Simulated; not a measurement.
# Ni2SnV, PBE: a self-consistent calculation at fixed positions

Program: an electronic-structure code (development build), plane waves with its own PAW datasets. The cell is strained, with displaced atoms. It was generated, and needn't be a real material.

## Input

Lengths are in Å, energies in eV and positions fractional. Keys for the starting density, mixing and convergence are left out.

```yaml
crystal:
  lattice:
    - [-0.017639, 3.163632, 3.095088]
    - [3.086808, 0.00953, 3.067919]
    - [3.077696, 3.127351, 0.018642]
  atoms:
    - { symbol: Ni, position: [0.204276, 0.220088, 0.316778] }
    - { symbol: Ni, position: [0.801893, 0.720425, 0.693461] }
    - { symbol: Sn, position: [0.967653, 0.034231, 0.995368] }
    - { symbol: V, position: [0.552434, 0.464413, 0.468021] }
kpoints:
  mp_grid: { grid: [5, 5, 5], shift: [0.5, 0.0, 0.5] }
magnetization:
  spin_polarized: false
scf:
  occupations: { method: fermi_dirac }
  lower_state_search: "off"
hamiltonian:
  pseudopotentials: { kind: paw }
  xc: pbe
basis:
  ecutwfc: 420
```

## Result

- Free energy: -20615.9603 eV per cell, -5153.9901 eV per atom (its zero depends on the PAW datasets)
- Energy extrapolated to zero smearing: -20615.8831 eV per cell
- Valence electrons: 63
- k-points at the start of the run: 63
- Spin: not polarised

Electrons near each atom are the smooth valence density's integral over a sphere (radii in Å: Ni 1.38, Sn 1.40, V 1.40). The spheres may overlap, only waves up to 11 Å⁻¹ are summed, and the values aren't ionic charges.

| Atom | Electrons |
|---|---|
| Ni 1 | 17.83 |
| Ni 2 | 17.81 |
| Sn 3 | 12.53 |
| V 4 | 12.06 |

Long-wave Fourier components of the smooth valence density, as the integral over the cell of the density times exp(-iG·r), in electrons:

| h k l | d, Å | Re | Im |
|---|---|---|---|
| 1 0 0 | 3.612 | 9.28 | 4.80 |
| 1 1 1 | 3.585 | 2.40 | -0.41 |
| 0 1 0 | 3.570 | 0.07 | -4.06 |
| 0 0 1 | 3.556 | -10.9 | -1.23 |
| 1 0 1 | 3.140 | -11.0 | 2.28 |
| 0 1 1 | 3.091 | -9.40 | -1.97 |
| 1 1 0 | 3.072 | -9.21 | -5.43 |
| 1 -1 0 | 2.212 | 31.9 | -5.34 |
| 2 1 1 | 2.212 | 33.8 | 2.39 |
| 1 1 2 | 2.193 | 31.8 | 4.17 |
| 1 0 -1 | 2.182 | 28.3 | -1.92 |
| 0 1 -1 | 2.180 | 32.1 | 3.26 |
| 1 2 1 | 2.176 | 32.7 | 7.88 |
| 2 0 1 | 1.900 | -4.81 | 4.76 |

This state isn't known to be the ground state. Spin polarisation was switched off, and a magnetic state may lie much lower.
